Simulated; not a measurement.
# O6CoReSr2, r2SCAN: a self-consistent calculation at fixed positions

Program: an electronic-structure code (development build), plane waves with its own PAW datasets. The cell is strained, with displaced atoms. It was generated, and needn't be a real material.

## Input

Lengths are in Å, energies in eV and positions fractional. Keys for the starting density, mixing and convergence are left out.

```yaml
crystal:
  lattice:
    - [0.004942, 5.395572, -0.002678]
    - [5.391493, 0.004942, 0.004098]
    - [2.695289, 2.702171, -3.847793]
  atoms:
    - { symbol: O, position: [0.230898, 0.290971, 0.996994] }
    - { symbol: O, position: [0.287666, 0.769248, 0.996506] }
    - { symbol: O, position: [0.774836, 0.70968, 0.000486] }
    - { symbol: O, position: [0.705316, 0.227541, 0.000932] }
    - { symbol: Co, position: [0.002406, 0.995802, 0.005787] }
    - { symbol: Re, position: [0.487117, 0.48617, 0.007446] }
    - { symbol: Sr, position: [0.74792, 0.250404, 0.491884] }
    - { symbol: Sr, position: [0.240701, 0.75508, 0.502371] }
    - { symbol: O, position: [0.246325, 0.25648, 0.494321] }
    - { symbol: O, position: [0.743317, 0.743579, 0.512977] }
kpoints:
  mp_grid: { grid: [4, 4, 5], shift: [0.0, 0.5, 0.0] }
magnetization:
  spin_polarized: false
scf:
  occupations: { method: fermi_dirac }
  lower_state_search: "off"
hamiltonian:
  pseudopotentials: { kind: paw }
  xc: r2scan
basis:
  ecutwfc: 500
```

## Result

- Free energy: -26540.1483 eV per cell, -2654.0148 eV per atom (its zero depends on the PAW datasets)
- Energy extrapolated to zero smearing: -26540.0286 eV per cell
- Valence electrons: 88
- k-points at the start of the run: 40
- Spin: not polarised

Electrons near each atom are the smooth valence density's integral over a sphere (radii in Å: O 0.95, Co 1.39, Re 1.40, Sr 1.40). The spheres may overlap, only waves up to 11 Å⁻¹ are summed, and the values aren't ionic charges.

| Atom | Electrons |
|---|---|
| O 1 | 5.91 |
| O 2 | 5.85 |
| O 3 | 5.81 |
| O 4 | 5.87 |
| Co 5 | 17.30 |
| Re 6 | 15.43 |
| Sr 7 | 8.12 |
| Sr 8 | 8.12 |
| O 9 | 5.83 |
| O 10 | 5.82 |

Long-wave Fourier components of the smooth valence density, as its integral over the cell times exp(-iG·r), in electrons:

| h k l | d, Å | Re | Im |
|---|---|---|---|
| 1 0 1 | 4.420 | 2.25 | -1.17 |
| 0 1 0 | 4.419 | 2.15 | -0.46 |
| 1 0 0 | 4.416 | 2.63 | -1.11 |
| 0 1 1 | 4.413 | 1.50 | -0.51 |
| 0 0 1 | 3.849 | 22.1 | -0.79 |
| 1 1 1 | 3.817 | 21.2 | 1.00 |
| 1 -1 0 | 3.810 | 21.3 | -1.22 |
| 1 1 0 | 2.711 | 18.1 | 1.64 |
| 1 -1 1 | 2.710 | 18.1 | -1.06 |
| 1 1 2 | 2.710 | 18.2 | 0.78 |
| 1 -1 -1 | 2.705 | 18.2 | -0.18 |
| 2 0 1 | 2.698 | 20.0 | 0.96 |
| 0 2 1 | 2.696 | 19.9 | 0.51 |
| 0 1 -1 | 2.318 | 4.94 | -0.10 |

This state isn't known to be the ground state.
